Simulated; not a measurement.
# SHf, r2SCAN: a self-consistent calculation at fixed positions

Program: an electronic-structure code (development build), plane waves with its own PAW datasets. The cell is a known structure type with other elements put in, at an estimated volume, with no exact symmetry. It was generated, and needn't be a real material.

## Input

Lengths are in Å, energies in eV and positions fractional. Keys for the starting density, mixing and convergence are left out.

```yaml
crystal:
  lattice:
    - [-0.00714958, 2.6751641, 2.6762031]
    - [2.67774003, 0.00194249, 2.66711002]
    - [2.69579769, 2.68412968, -0.01611617]
  atoms:
    - { symbol: S, position: [0.999627, 0.022348, 0.003508] }
    - { symbol: Hf, position: [0.495389, 0.517554, 0.452054] }
kpoints:
  mp_grid: { grid: [6, 6, 6], shift: [0.0, 0.0, 0.0] }
magnetization:
  spin_polarized: false
scf:
  occupations: { method: gaussian, width: 0.0146 }
  lower_state_search: "off"
hamiltonian:
  pseudopotentials: { kind: paw }
  xc: r2scan
basis:
  ecutwfc: 500
```

## Result

- Free energy: -16641.0780 eV per cell, -8320.5390 eV per atom (its zero depends on the PAW datasets)
- Energy extrapolated to zero smearing: -16641.0780 eV per cell
- Valence electrons: 32
- k-points at the start of the run: 112
- Spin: not polarised

Electrons near each atom are the smooth valence density's integral over a sphere (radii in Å: S 1.32, Hf 1.40). The spheres may overlap, only waves up to 11 Å⁻¹ are summed, and the values aren't ionic charges.

| Atom | Electrons |
|---|---|
| S 1 | 5.61 |
| Hf 2 | 23.94 |

Long-wave Fourier components of the smooth valence density, as the integral over the cell of the density times exp(-iG·r), in electrons:

| h k l | d, Å | Re | Im |
|---|---|---|---|
| 0 0 1 | 3.115 | -14.2 | -5.40 |
| 1 0 0 | 3.101 | -14.9 | -0.51 |
| 1 1 1 | 3.090 | -14.5 | -4.37 |
| 0 1 0 | 3.087 | -14.8 | 1.55 |
| 0 1 1 | 2.690 | 17.8 | 2.72 |
| 1 1 0 | 2.680 | 18.0 | -1.59 |
| 1 0 1 | 2.679 | 17.2 | 5.16 |
| 1 0 -1 | 1.907 | 11.7 | -3.06 |
| 1 1 2 | 1.902 | 10.5 | 5.55 |
| 0 1 -1 | 1.897 | 11.0 | -4.62 |
| 1 -1 0 | 1.894 | 11.8 | 1.66 |
| 2 1 1 | 1.892 | 11.6 | 2.69 |
| 1 2 1 | 1.890 | 11.8 | 1.05 |
| 0 1 2 | 1.627 | -7.94 | -4.30 |

This state isn't known to be the ground state.
